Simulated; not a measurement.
# Na4Sc2, a composed functional: a self-consistent calculation at fixed positions

Program: an electronic-structure code (development build), plane waves with its own PAW datasets. The cell is a known structure type with other elements put in, then strained and with its atoms displaced. It was generated, and needn't be a real material.

## Input

Lengths are in Å, energies in eV and positions fractional. Keys for the starting density, mixing and convergence are left out.

```yaml
crystal:
  lattice:
    - [0.07591, 3.934233, 3.951063]
    - [3.911204, -0.073651, 4.100623]
    - [3.832305, 4.004894, 0.005249]
  atoms:
    - { symbol: Na, position: [0.598453, 0.631377, 0.618691] }
    - { symbol: Na, position: [0.121704, 0.617645, 0.656099] }
    - { symbol: Na, position: [0.646175, 0.619976, 0.120447] }
    - { symbol: Na, position: [0.653146, 0.108613, 0.60757] }
    - { symbol: Sc, position: [0.978271, 0.001089, 0.01779] }
    - { symbol: Sc, position: [0.277615, 0.231863, 0.253024] }
kpoints:
  mp_grid: { grid: [3, 2, 2], shift: [0, 0, 0] }
magnetization:
  spin_polarized: false
scf:
  occupations: { method: fermi_dirac }
hamiltonian:
  pseudopotentials: { kind: paw }
  xc:
    exchange: hjs_pbesol
    correlation: pbesol
    exx: { coeff: 0.339, omega: 0.154 }
basis:
  ecutwfc: 420
```

## Result

The hybrid ran on the mesh above. Its free energy and density were then corrected to a 4×4×4 mesh, by adding the change that a PBEsol run showed between the two meshes.

- Free energy: -10159.1759 eV per cell, -1693.1960 eV per atom (its zero depends on the PAW datasets)
- Valence electrons: 58
- k-points at the start of the run: 8
- Spin: not polarised

Electrons near each atom are the smooth valence density's integral over a sphere (radii in Å: Na 1.40, Sc 1.40). The spheres may overlap, only waves up to 11 Å⁻¹ are summed, and the values aren't ionic charges.

| Atom | Electrons |
|---|---|
| Na 1 | 8.56 |
| Na 2 | 8.54 |
| Na 3 | 8.56 |
| Na 4 | 8.58 |
| Sc 5 | 9.33 |
| Sc 6 | 9.32 |

Long-wave Fourier components of the smooth valence density, as its integral over the cell times exp(-iG·r), in electrons:

| h k l | d, Å | Re | Im |
|---|---|---|---|
| 0 1 0 | 4.677 | -1.23 | 2.90 |
| 1 1 1 | 4.568 | -3.71 | -0.64 |
| 0 0 1 | 4.553 | -2.24 | 1.88 |
| 1 0 0 | 4.450 | -3.06 | 4.59 |
| 1 1 0 | 4.019 | 0.18 | 1.53 |
| 1 0 1 | 4.005 | 3.22 | 1.69 |
| 0 1 1 | 3.832 | -3.08 | -1.68 |
| 0 1 -1 | 2.889 | 11.5 | 2.48 |
| 1 2 1 | 2.829 | 11.7 | -2.18 |
| 2 1 1 | 2.787 | 11.3 | -4.14 |
| 1 1 2 | 2.769 | 11.1 | -3.23 |
| 1 -1 0 | 2.768 | 11.1 | 1.42 |
| 1 0 -1 | 2.720 | 10.9 | -0.81 |
| 1 2 0 | 2.464 | 13.7 | 14.1 |

This state isn't known to be the ground state.
